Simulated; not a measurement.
# LuGe2Rh2, a composed functional: a self-consistent calculation at fixed positions

Program: an electronic-structure code (development build), plane waves with its own PAW datasets. The cell is a known structure type with other elements put in, at an estimated volume. It was generated, and needn't be a real material.

## Input

Lengths are in Å, energies in eV and positions fractional. Keys for the starting density, mixing and convergence are left out.

```yaml
crystal:
  lattice:
    - [0.0, 4.077421, 0.0]
    - [4.077421, 0.0, 0.0]
    - [2.03871, 2.03871, -5.071683]
  atoms:
    - { symbol: Lu, position: [0.0, 0.0, 0.0] }
    - { symbol: Ge, position: [0.378, 0.378, 0.244] }
    - { symbol: Ge, position: [0.622, 0.622, 0.756] }
    - { symbol: Rh, position: [0.75, 0.25, 0.5], spin: 1.0 }
    - { symbol: Rh, position: [0.25, 0.75, 0.5], spin: 1.0 }
kpoints:
  mp_grid: { grid: [3, 3, 2], shift: [0, 0, 0] }
magnetization:
  spin_polarized: true
scf:
  occupations: { method: fermi_dirac }
hamiltonian:
  pseudopotentials: { kind: paw }
  xc:
    exchange: pbe
    correlation: pbe
    exx: { coeff: 0.473, omega: 0.167 }
basis:
  ecutwfc: 420
```

## Result

The hybrid ran on the mesh above. Its free energy and density were then corrected to a 5×5×4 mesh, by adding the change that a PBE run showed between the two meshes.

- Free energy: -36144.5183 eV per cell, -7228.9037 eV per atom (its zero depends on the PAW datasets)
- Valence electrons: 87
- k-points at the start of the run: 8
- Spin: collinear
- Total spin moment of the cell: about 0.1 μB

Electrons near each atom are the smooth valence density's integral over a sphere (radii in Å: Lu 1.40, Ge 1.40, Rh 1.40). The spheres may overlap, only waves up to 11 Å⁻¹ are summed, and the values aren't ionic charges. The spin moments are the program's own, from other spheres that don't overlap.

| Atom | Electrons | Spin moment, μB |
|---|---|---|
| Lu 1 | 22.74 | 0.01 |
| Ge 2 | 13.47 | 0.01 |
| Ge 3 | 13.47 | 0.01 |
| Rh 4 | 16.65 | 0.00 |
| Rh 5 | 16.65 | 0.00 |

Long-wave Fourier components of the smooth valence density, as the integral over the cell of the density times exp(-iG·r), in electrons:

| h k l | d, Å | Re | Im |
|---|---|---|---|
| 0 0 1 | 5.072 | -6.52 | 0.00 |
| 0 1 0 | 3.783 | 3.61 | 0.00 |
| 0 1 1 | 3.783 | 3.61 | 0.00 |
| 1 0 0 | 3.783 | 3.61 | 0.00 |
| 1 0 1 | 3.783 | 3.61 | 0.00 |
| 1 1 1 | 2.883 | 14.7 | 0.00 |
| 1 -1 0 | 2.883 | 14.8 | 0.00 |
| 0 1 -1 | 2.603 | 27.4 | 0.00 |
| 1 0 -1 | 2.603 | 27.4 | 0.00 |
| 0 1 2 | 2.603 | 27.4 | 0.00 |
| 1 0 2 | 2.603 | 27.4 | 0.00 |
| 0 0 2 | 2.536 | 15.9 | 0.00 |
| 1 1 0 | 2.506 | 33.9 | 0.00 |
| 1 1 2 | 2.506 | 33.8 | 0.00 |

This state isn't known to be the ground state. The atoms' spin moments are those before the correction to the finer mesh.
